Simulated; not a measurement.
# S6P2Hg2, PBEsol: a self-consistent calculation at fixed positions

Program: an electronic-structure code (development build), plane waves with its own PAW datasets. The cell is strained, with displaced atoms. It was generated, and needn't be a real material.

## Input

Lengths are in Å, energies in eV and positions fractional. Keys for the starting density, mixing and convergence are left out.

```yaml
crystal:
  lattice:
    - [6.115211, 0.084061, -0.149138]
    - [-2.909942, 5.53026, 0.263068]
    - [-2.068106, -1.791184, 6.500406]
  atoms:
    - { symbol: S, position: [0.073984, 0.336076, 0.196221] }
    - { symbol: S, position: [0.923233, 0.657906, 0.813032] }
    - { symbol: S, position: [0.290572, 0.259442, 0.729764] }
    - { symbol: S, position: [0.707288, 0.737231, 0.265885] }
    - { symbol: S, position: [0.499273, 0.144465, 0.274132] }
    - { symbol: S, position: [0.501098, 0.864952, 0.719291] }
    - { symbol: P, position: [0.459882, 0.423594, 0.332215] }
    - { symbol: P, position: [0.558661, 0.561229, 0.67442] }
    - { symbol: Hg, position: [0.877407, 0.25191, 0.654922] }
    - { symbol: Hg, position: [0.11451, 0.74804, 0.344425] }
kpoints:
  mp_grid: { grid: [4, 4, 3], shift: [0.0, 0.5, 0.0] }
magnetization:
  spin_polarized: false
scf:
  occupations: { method: fermi_dirac }
  lower_state_search: "off"
hamiltonian:
  pseudopotentials: { kind: paw }
  xc: pbesol
basis:
  ecutwfc: 420
```

## Result

- Free energy: -34127.1412 eV per cell, -3412.7141 eV per atom (its zero depends on the PAW datasets)
- Energy extrapolated to zero smearing: -34127.1411 eV per cell
- Valence electrons: 86
- k-points at the start of the run: 24
- Spin: not polarised

Electrons near each atom are the smooth valence density's integral over a sphere (radii in Å: S 1.32, P 1.39, Hg 1.40). The spheres may overlap, only waves up to 11 Å⁻¹ are summed, and the values aren't ionic charges.

| Atom | Electrons |
|---|---|
| S 1 | 5.39 |
| S 2 | 5.54 |
| S 3 | 5.48 |
| S 4 | 5.47 |
| S 5 | 5.53 |
| S 6 | 5.31 |
| P 7 | 5.65 |
| P 8 | 5.60 |
| Hg 9 | 18.58 |
| Hg 10 | 18.60 |

Long-wave Fourier components of the smooth valence density, as the integral over the cell of the density times exp(-iG·r), in electrons:

| h k l | d, Å | Re | Im |
|---|---|---|---|
| 0 0 1 | 6.505 | -22.9 | -0.14 |
| 0 1 0 | 5.424 | -6.52 | -0.60 |
| 1 -1 0 | 5.191 | -13.8 | -1.46 |
| 1 0 0 | 5.034 | 14.8 | 1.05 |
| 1 0 -1 | 5.021 | 9.61 | 0.24 |
| 0 1 -1 | 4.736 | -19.4 | 0.36 |
| 1 -1 -1 | 4.457 | 25.8 | 0.89 |
| 0 1 1 | 3.762 | 18.5 | 0.35 |
| 1 -1 1 | 3.749 | -6.78 | -0.27 |
| 1 0 1 | 3.399 | -19.4 | -0.64 |
| 1 0 -2 | 3.388 | -17.0 | -0.99 |
| 0 0 2 | 3.252 | -27.3 | -0.05 |
| 1 1 -1 | 3.211 | -29.9 | -0.40 |
| 0 1 -2 | 3.124 | 26.7 | 0.65 |

This state isn't known to be the ground state.
